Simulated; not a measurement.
# Mn2F4, a composed functional: a self-consistent calculation at fixed positions

Program: an electronic-structure code (development build), plane waves with its own PAW datasets. The cell is strained, with displaced atoms. It was generated, and needn't be a real material.

## Input

Lengths are in Å, energies in eV and positions fractional. Keys for the starting density, mixing and convergence are left out.

```yaml
crystal:
  lattice:
    - [4.899697, 0.043129, -0.040185]
    - [0.043129, 4.983226, -0.04094]
    - [-0.027297, -0.02781, 3.321186]
  atoms:
    - { symbol: Mn, position: [0.999541, 0.013609, 0.988786], spin: 4.5 }
    - { symbol: Mn, position: [0.486466, 0.513262, 0.499459], spin: 4.5 }
    - { symbol: F, position: [0.314556, 0.321247, 0.985643] }
    - { symbol: F, position: [0.193167, 0.811185, 0.488329] }
    - { symbol: F, position: [0.683242, 0.697309, 0.022781] }
    - { symbol: F, position: [0.80457, 0.200829, 0.508326] }
kpoints:
  mp_grid: { grid: [2, 2, 3], shift: [0, 0, 0] }
magnetization:
  spin_polarized: true
scf:
  occupations: { method: fermi_dirac, width: 0.0544 }
  lower_state_search: full
hamiltonian:
  pseudopotentials: { kind: paw }
  xc:
    exchange: pbe
    correlation: pbe
    exx: { coeff: 0.27, omega: 0.308 }
basis:
  ecutwfc: 420
```

## Result

The hybrid ran on the mesh above. Its free energy and density were then corrected to a 4×4×5 mesh, by adding the change that a PBE run showed between the two meshes.

- Free energy: -11034.4298 eV per cell, -1839.0716 eV per atom (its zero depends on the PAW datasets)
- Valence electrons: 58
- k-points at the start of the run: 8
- Spin: collinear
- Total spin moment of the cell: about 0.0 μB

Electrons near each atom are the smooth valence density's integral over a sphere (radii in Å: Mn 1.40, F 0.96). The spheres may overlap, only waves up to 11 Å⁻¹ are summed, and the values aren't ionic charges. The spin moments are the program's own, from other spheres that don't overlap.

| Atom | Electrons | Spin moment, μB |
|---|---|---|
| Mn 1 | 13.91 | -4.25 |
| Mn 2 | 14.10 | 4.21 |
| F 3 | 6.78 | 0.03 |
| F 4 | 6.78 | -0.01 |
| F 5 | 6.77 | 0.03 |
| F 6 | 6.77 | -0.03 |

Long-wave Fourier components of the smooth valence density, as its integral over the cell times exp(-iG·r), in electrons:

| h k l | d, Å | Re | Im |
|---|---|---|---|
| 0 1 0 | 4.982 | -0.54 | 0.10 |
| 1 0 0 | 4.899 | -0.74 | -1.01 |
| 1 1 0 | 3.523 | 25.9 | -0.84 |
| 1 -1 0 | 3.463 | 24.7 | 3.20 |
| 0 0 1 | 3.321 | -0.09 | 0.30 |
| 0 1 -1 | 2.784 | 10.2 | -2.03 |
| 1 0 -1 | 2.769 | 11.3 | -0.03 |
| 0 1 1 | 2.742 | 13.8 | -0.61 |
| 1 0 1 | 2.728 | 12.2 | 1.57 |
| 0 2 0 | 2.491 | 3.71 | -1.72 |
| 2 0 0 | 2.449 | 4.12 | 1.40 |
| 1 1 -1 | 2.445 | -15.7 | -0.83 |
| 1 -1 -1 | 2.397 | 17.3 | -0.18 |
| 1 -1 1 | 2.397 | 16.5 | 0.64 |

This state isn't known to be the ground state.
